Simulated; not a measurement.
# Ti2Se2, a composed functional: a self-consistent calculation at fixed positions

Program: an electronic-structure code (development build), plane waves with its own PAW datasets. The cell is a known structure type with other elements put in, at an estimated volume. It was generated, and needn't be a real material.

## Input

Lengths are in Å, energies in eV and positions fractional. Keys for the starting density, mixing and convergence are left out.

```yaml
crystal:
  lattice:
    - [3.719765, 0.0, 0.0]
    - [-1.859883, 3.221414, 0.0]
    - [0.0, 0.0, 6.077434]
  atoms:
    - { symbol: Ti, position: [0.0, 0.0, 0.0], spin: 1.0 }
    - { symbol: Ti, position: [0.0, 0.0, 0.5], spin: 1.0 }
    - { symbol: Se, position: [0.33333, 0.66667, 0.25] }
    - { symbol: Se, position: [0.66666, 0.33333, 0.75] }
kpoints:
  mp_grid: { grid: [6, 6, 3], shift: [0, 0, 0] }
magnetization:
  spin_polarized: true
scf:
  occupations: { method: cold, width: 0.0349 }
hamiltonian:
  pseudopotentials: { kind: paw }
  xc: { preset: r2scan0, exx: 0.142 }
basis:
  ecutwfc: 500
```

## Result

- Free energy: -15967.7110 eV per cell, -3991.9278 eV per atom (its zero depends on the PAW datasets)
- Energy extrapolated to zero smearing: -15967.7110 eV per cell
- Valence electrons: 56
- k-points at the start of the run: 14
- Spin: collinear
- Total spin moment of the cell: about 0.0 μB

Electrons near each atom are the smooth valence density's integral over a sphere (radii in Å: Ti 1.40, Se 1.40). The spheres may overlap, only waves up to 11 Å⁻¹ are summed, and the values aren't ionic charges. The spin moments are the program's own, from other spheres that don't overlap.

| Atom | Electrons | Spin moment, μB |
|---|---|---|
| Ti 1 | 10.93 | 1.35 |
| Ti 2 | 10.93 | -1.35 |
| Se 3 | 15.42 | 0.00 |
| Se 4 | 15.42 | 0.00 |

Long-wave Fourier components of the smooth valence density, as its integral over the cell times exp(-iG·r), in electrons:

| h k l | d, Å | Re | Im |
|---|---|---|---|
| 1 -1 0 | 3.221 | 4.06 | 0.00 |
| 0 1 0 | 3.221 | 4.10 | 0.00 |
| 1 0 0 | 3.221 | 4.06 | 0.00 |
| 0 0 2 | 3.039 | -7.37 | 0.00 |
| 1 -1 1 | 2.846 | 18.3 | 0.00 |
| 1 -1 -1 | 2.846 | -18.3 | 0.00 |
| 0 1 1 | 2.846 | 18.2 | 0.00 |
| 0 1 -1 | 2.846 | -18.2 | 0.00 |
| 1 0 1 | 2.846 | -18.3 | 0.00 |
| 1 0 -1 | 2.846 | 18.3 | 0.00 |
| 0 1 2 | 2.211 | 19.5 | 0.00 |
| 0 1 -2 | 2.211 | 19.5 | 0.00 |
| 1 0 2 | 2.211 | 19.5 | 0.00 |
| 1 0 -2 | 2.211 | 19.5 | 0.00 |

This state isn't known to be the ground state.
